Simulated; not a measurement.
# Ir2B2Na, a composed functional: a self-consistent calculation at fixed positions

Program: an electronic-structure code (development build), plane waves with its own PAW datasets. The cell is a known structure type with other elements put in, at an estimated volume. It was generated, and needn't be a real material.

## Input

Lengths are in Å, energies in eV and positions fractional. Keys for the starting density, mixing and convergence are left out.

```yaml
crystal:
  lattice:
    - [0.0, 3.060222, 0.0]
    - [3.060222, 0.0, 0.0]
    - [1.530111, 1.530111, -6.517236]
  atoms:
    - { symbol: Ir, position: [0.37347, 0.37347, 0.25306] }
    - { symbol: Ir, position: [0.62653, 0.62653, 0.74694] }
    - { symbol: B, position: [0.75, 0.25, 0.5] }
    - { symbol: B, position: [0.25, 0.75, 0.5] }
    - { symbol: Na, position: [0.0, 0.0, 0.0] }
kpoints:
  mp_grid: { grid: [4, 4, 2], shift: [0, 0, 0] }
magnetization:
  spin_polarized: false
scf:
  occupations: { method: fermi_dirac }
hamiltonian:
  pseudopotentials: { kind: paw }
  xc: { exchange: pbe, correlation: pbe, exx: { coeff: 0.075 } }
basis:
  ecutwfc: 420
```

## Result

The hybrid ran on the mesh above. Its free energy and density were then corrected to a 6×6×3 mesh, by adding the change that a PBE run showed between the two meshes.

- Free energy: -25667.1074 eV per cell, -5133.4215 eV per atom (its zero depends on the PAW datasets)
- Valence electrons: 49
- k-points at the start of the run: 14
- Spin: not polarised

Electrons near each atom are the smooth valence density's integral over a sphere (radii in Å: Ir 1.40, B 1.15, Na 1.40). The spheres may overlap, only waves up to 11 Å⁻¹ are summed, and the values aren't ionic charges.

| Atom | Electrons |
|---|---|
| Ir 1 | 16.12 |
| Ir 2 | 16.12 |
| B 3 | 2.96 |
| B 4 | 2.96 |
| Na 5 | 8.96 |

Long-wave Fourier components of the smooth valence density, as its integral over the cell times exp(-iG·r), in electrons:

| h k l | d, Å | Re | Im |
|---|---|---|---|
| 0 0 1 | 6.517 | 2.68 | 0.00 |
| 0 0 2 | 3.259 | -11.6 | 0.00 |
| 0 1 0 | 2.979 | -7.09 | 0.00 |
| 0 1 1 | 2.979 | -7.09 | 0.00 |
| 1 0 0 | 2.979 | -7.09 | 0.00 |
| 1 0 1 | 2.979 | -7.09 | 0.00 |
| 0 1 2 | 2.502 | 17.9 | 0.00 |
| 0 1 -1 | 2.502 | 17.9 | 0.00 |
| 1 0 2 | 2.502 | 17.9 | 0.00 |
| 1 0 -1 | 2.502 | 17.9 | 0.00 |
| 0 0 3 | 2.172 | 5.59 | 0.00 |
| 1 1 1 | 2.164 | 17.4 | 0.00 |
| 1 -1 0 | 2.164 | 17.4 | 0.00 |
| 1 1 0 | 2.054 | 6.13 | 0.00 |

This state isn't known to be the ground state.
